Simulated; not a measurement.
# MnCl2, r2SCAN +U: a self-consistent calculation at fixed positions

Program: an electronic-structure code (development build), plane waves with its own PAW datasets. The cell is a known structure type with other elements put in, at an estimated volume. It was generated, and needn't be a real material.

## Input

Lengths are in Å, energies in eV and positions fractional. Keys for the starting density, mixing and convergence are left out.

```yaml
crystal:
  lattice:
    - [3.77120058, 0.0, 0.0]
    - [-1.88559979, 3.26595677, 0.0]
    - [-1.88559979, 1.08864959, 5.77555566]
  atoms:
    - { symbol: Mn, position: [0.0, 0.0, 0.0] }
    - { symbol: Cl, position: [0.245, 0.755, 0.735] }
    - { symbol: Cl, position: [0.755, 0.245, 0.265] }
kpoints:
  mp_grid: { grid: [6, 6, 3], shift: [0.0, 0.0, 0.5] }
magnetization:
  spin_polarized: false
scf:
  occupations: { method: fermi_dirac }
  lower_state_search: "off"
hamiltonian:
  pseudopotentials: { kind: paw }
  xc: r2scan
  hubbard:
    projectors: all-electron-ortho-atomic
    sites: [{ species: Mn, l: d, u_eff: 4.84 }]
basis:
  ecutwfc: 500
```

## Result

- Free energy: -6069.1294 eV per cell, -2023.0431 eV per atom (its zero depends on the PAW datasets)
- Energy extrapolated to zero smearing: -6069.0616 eV per cell
- Valence electrons: 29
- k-points at the start of the run: 34
- Spin: not polarised

Electrons near each atom are the smooth valence density's integral over a sphere (radii in Å: Mn 1.40, Cl 1.28). The spheres may overlap, only waves up to 11 Å⁻¹ are summed, and the values aren't ionic charges.

| Atom | Electrons |
|---|---|
| Mn 1 | 13.69 |
| Cl 2 | 6.18 |
| Cl 3 | 6.18 |

Eigenvalues of the Hubbard occupation matrices (for one spin):

- Mn 1 3d: 0.09 0.09 0.54 1.00 1.00

Long-wave Fourier components of the smooth valence density, as its integral over the cell times exp(-iG·r), in electrons:

| h k l | d, Å | Re | Im |
|---|---|---|---|
| 0 0 1 | 5.776 | 12.1 | 0.00 |
| 0 1 0 | 3.209 | 10.8 | 0.00 |
| 1 0 0 | 3.209 | 10.8 | 0.00 |
| 1 -1 -1 | 3.209 | 10.8 | 0.00 |
| 0 1 1 | 3.056 | 3.22 | 0.00 |
| 1 0 -1 | 3.056 | 3.22 | 0.00 |
| 1 -1 0 | 3.056 | 3.22 | 0.00 |
| 0 0 2 | 2.888 | 3.57 | 0.00 |
| 0 1 -1 | 2.608 | 14.9 | 0.00 |
| 1 0 1 | 2.608 | 14.9 | 0.00 |
| 1 -1 -2 | 2.608 | 14.9 | 0.00 |
| 1 0 -2 | 2.377 | 9.46 | 0.00 |
| 0 1 2 | 2.377 | 9.46 | 0.00 |
| 1 -1 1 | 2.377 | 9.46 | 0.00 |

This state isn't known to be the ground state.
